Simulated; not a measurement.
# Cu4W2Si2Se8, a composed functional: a self-consistent calculation at fixed positions

Program: an electronic-structure code (development build), plane waves with its own PAW datasets. The cell is a known structure type with other elements put in, at an estimated volume. It was generated, and needn't be a real material.

## Input

Lengths are in Å, energies in eV and positions fractional. Keys for the starting density, mixing and convergence are left out.

```yaml
crystal:
  lattice:
    - [7.697775, 0.0, 0.0]
    - [0.0, 6.62416, 0.0]
    - [0.0, 0.0, 6.354334]
  atoms:
    - { symbol: Cu, position: [0.24741, 0.17426, 0.33723] }
    - { symbol: Cu, position: [0.25259, 0.82574, 0.83723] }
    - { symbol: Cu, position: [0.75259, 0.17426, 0.33723] }
    - { symbol: Cu, position: [0.74741, 0.82574, 0.83723] }
    - { symbol: W, position: [0.0, 0.34747, 0.84124] }
    - { symbol: W, position: [0.5, 0.65253, 0.34124] }
    - { symbol: Si, position: [0.0, 0.6743, 0.3451] }
    - { symbol: Si, position: [0.5, 0.3257, 0.8451] }
    - { symbol: Se, position: [0.0, 0.3611, 0.4632] }
    - { symbol: Se, position: [0.5, 0.6389, 0.9632] }
    - { symbol: Se, position: [0.0, 0.6784, 0.9961] }
    - { symbol: Se, position: [0.5, 0.3216, 0.4961] }
    - { symbol: Se, position: [0.26269, 0.1724, 0.9589] }
    - { symbol: Se, position: [0.23731, 0.8276, 0.4589] }
    - { symbol: Se, position: [0.73731, 0.1724, 0.9589] }
    - { symbol: Se, position: [0.76269, 0.8276, 0.4589] }
kpoints:
  mp_grid: { grid: [3, 3, 3], shift: [0.0, 0.5, 0.5] }
magnetization:
  spin_polarized: false
scf:
  occupations: { method: fermi_dirac }
  lower_state_search: "off"
hamiltonian:
  pseudopotentials: { kind: paw }
  xc: { exchange: { pbe: 0.42, rpbe: 0.58 }, correlation: vwn5 }
basis:
  ecutwfc: 420
```

## Result

- Free energy: -92989.7939 eV per cell, -5811.8621 eV per atom (its zero depends on the PAW datasets)
- Energy extrapolated to zero smearing: -92989.6132 eV per cell
- Valence electrons: 240
- k-points at the start of the run: 8
- Spin: not polarised

Electrons near each atom are the smooth valence density's integral over a sphere (radii in Å: Cu 1.40, W 1.40, Si 1.40, Se 1.40). The spheres may overlap, only waves up to 11 Å⁻¹ are summed, and the values aren't ionic charges.

| Atom | Electrons |
|---|---|
| Cu 1 | 18.66 |
| Cu 2 | 18.66 |
| Cu 3 | 18.66 |
| Cu 4 | 18.66 |
| W 5 | 12.61 |
| W 6 | 12.61 |
| Si 7 | 4.07 |
| Si 8 | 4.07 |
| Se 9 | 15.48 |
| Se 10 | 15.48 |
| Se 11 | 15.49 |
| Se 12 | 15.49 |
| Se 13 | 15.43 |
| Se 14 | 15.43 |
| Se 15 | 15.43 |
| Se 16 | 15.43 |

Long-wave Fourier components of the smooth valence density, as its integral over the cell times exp(-iG·r), in electrons:

| h k l | d, Å | Re | Im |
|---|---|---|---|
| 0 1 0 | 6.624 | 11.9 | 0.00 |
| 1 1 0 | 5.021 | 0.00 | -6.90 |
| 1 -1 0 | 5.021 | 0.00 | 6.90 |
| 1 0 1 | 4.900 | 4.95 | 6.51 |
| 1 0 -1 | 4.900 | 4.95 | -6.51 |
| 0 1 1 | 4.586 | -26.5 | 18.0 |
| 0 1 -1 | 4.586 | 26.5 | 18.0 |
| 1 1 1 | 3.940 | -2.17 | -5.24 |
| 1 1 -1 | 3.940 | -2.17 | 5.24 |
| 1 -1 1 | 3.940 | -2.17 | -5.24 |
| 1 -1 -1 | 3.940 | -2.17 | 5.24 |
| 2 0 0 | 3.849 | -41.4 | 0.00 |
| 2 1 0 | 3.328 | -85.3 | 0.00 |
| 2 -1 0 | 3.328 | -85.3 | 0.00 |

This state isn't known to be the ground state.
